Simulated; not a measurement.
# H2Ca2N2, r2SCAN: a self-consistent calculation at fixed positions

Program: an electronic-structure code (development build), plane waves with its own PAW datasets. The cell is a known structure type with other elements put in, then strained and with its atoms displaced. It was generated, and needn't be a real material.

## Input

Lengths are in Å, energies in eV and positions fractional. Keys for the starting density, mixing and convergence are left out.

```yaml
crystal:
  lattice:
    - [3.246744, 0.003372, 0.00437]
    - [0.003372, 3.252533, 0.005195]
    - [0.009252, 0.010999, 6.880984]
  atoms:
    - { symbol: H, position: [0.988168, 0.54808, 0.105623] }
    - { symbol: H, position: [0.471028, 0.017459, 0.932744] }
    - { symbol: Ca, position: [0.003612, 0.483435, 0.635947] }
    - { symbol: Ca, position: [0.450328, 0.000275, 0.350523] }
    - { symbol: "N", position: [0.011022, 0.5229, 0.34028] }
    - { symbol: "N", position: [0.468386, 0.945316, 0.666486] }
kpoints:
  mp_grid: { grid: [6, 6, 3], shift: [0.0, 0.5, 0.5] }
magnetization:
  spin_polarized: false
scf:
  occupations: { method: fermi_dirac }
  lower_state_search: "off"
hamiltonian:
  pseudopotentials: { kind: paw }
  xc: r2scan
basis:
  ecutwfc: 500
```

## Result

- Free energy: -4443.1038 eV per cell, -740.5173 eV per atom (its zero depends on the PAW datasets)
- Energy extrapolated to zero smearing: -4443.0889 eV per cell
- Valence electrons: 32
- k-points at the start of the run: 54
- Spin: not polarised

Electrons near each atom are the smooth valence density's integral over a sphere (radii in Å: H 0.66, Ca 1.40, N 1.02). The spheres may overlap, only waves up to 11 Å⁻¹ are summed, and the values aren't ionic charges.

| Atom | Electrons |
|---|---|
| H 1 | 0.49 |
| H 2 | 0.47 |
| Ca 3 | 9.13 |
| Ca 4 | 9.05 |
| N 5 | 4.88 |
| N 6 | 4.76 |

Long-wave Fourier components of the smooth valence density, as its integral over the cell times exp(-iG·r), in electrons:

| h k l | d, Å | Re | Im |
|---|---|---|---|
| 0 0 1 | 6.881 | -14.4 | -0.51 |
| 0 0 2 | 3.441 | -5.86 | -0.17 |
| 0 1 0 | 3.252 | -0.15 | 1.25 |
| 1 0 0 | 3.247 | 0.39 | -3.04 |
| 0 1 1 | 2.944 | 0.67 | -2.79 |
| 1 0 1 | 2.939 | -1.63 | 3.57 |
| 0 1 -1 | 2.937 | 0.71 | 2.09 |
| 1 0 -1 | 2.933 | 0.03 | -0.62 |
| 0 1 2 | 2.367 | -0.54 | 4.31 |
| 1 0 2 | 2.365 | 1.68 | -3.85 |
| 0 1 -2 | 2.360 | -0.79 | -5.42 |
| 1 0 -2 | 2.358 | -0.35 | 5.32 |
| 1 1 0 | 2.300 | -13.9 | -2.36 |
| 1 -1 0 | 2.296 | -14.2 | -0.87 |

This state isn't known to be the ground state.
